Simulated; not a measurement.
# FeHCrBa, r2SCAN: a self-consistent calculation at fixed positions

Program: an electronic-structure code (development build), plane waves with its own PAW datasets. The cell is a known structure type with other elements put in, at an estimated volume. It was generated, and needn't be a real material.

## Input

Lengths are in Å, energies in eV and positions fractional. Keys for the starting density, mixing and convergence are left out.

```yaml
crystal:
  lattice:
    - [4.24152974, 0.0, 0.0]
    - [-2.12076487, 3.67327334, 0.0]
    - [0.0, 0.0, 5.01225488]
  atoms:
    - { symbol: Fe, position: [0.6667, 0.3333, 0.5877] }
    - { symbol: H, position: [0.6667, 0.3333, 0.9092] }
    - { symbol: Cr, position: [0.3333, 0.6667, 0.4594] }
    - { symbol: Ba, position: [0.0, 0.0, 0.0] }
kpoints:
  mp_grid: { grid: [5, 5, 4], shift: [0.0, 0.0, 0.5] }
magnetization:
  spin_polarized: false
scf:
  occupations: { method: gaussian, width: 0.035 }
  lower_state_search: "off"
hamiltonian:
  pseudopotentials: { kind: paw }
  xc: r2scan
basis:
  ecutwfc: 500
```

## Result

- Free energy: -13844.7057 eV per cell, -3461.1764 eV per atom (its zero depends on the PAW datasets)
- Energy extrapolated to zero smearing: -13844.7032 eV per cell
- Valence electrons: 41
- k-points at the start of the run: 30
- Spin: not polarised

Electrons near each atom are the smooth valence density's integral over a sphere (radii in Å: Fe 1.40, H 0.66, Cr 1.40, Ba 1.40). The spheres may overlap, only waves up to 11 Å⁻¹ are summed, and the values aren't ionic charges.

| Atom | Electrons |
|---|---|
| Fe 1 | 15.69 |
| H 2 | 0.72 |
| Cr 3 | 13.08 |
| Ba 4 | 7.43 |

Long-wave Fourier components of the smooth valence density, as its integral over the cell times exp(-iG·r), in electrons:

| h k l | d, Å | Re | Im |
|---|---|---|---|
| 0 0 1 | 5.012 | -16.3 | 4.89 |
| 0 1 0 | 3.673 | -7.30 | -2.60 |
| 1 0 0 | 3.673 | -7.30 | 2.60 |
| 1 -1 0 | 3.673 | -7.31 | -2.60 |
| 0 1 1 | 2.963 | 19.8 | -1.95 |
| 0 1 -1 | 2.963 | 4.87 | 2.11 |
| 1 0 1 | 2.963 | 4.87 | -2.11 |
| 1 0 -1 | 2.963 | 19.8 | 1.95 |
| 1 -1 1 | 2.963 | 19.8 | -1.96 |
| 1 -1 -1 | 2.963 | 4.89 | 2.11 |
| 0 0 2 | 2.506 | 14.2 | -4.51 |
| 1 1 0 | 2.121 | 17.7 | 0.00 |
| 1 -2 0 | 2.121 | 17.7 | 0.00 |
| 2 -1 0 | 2.121 | 17.7 | 0.00 |

This state isn't known to be the ground state.
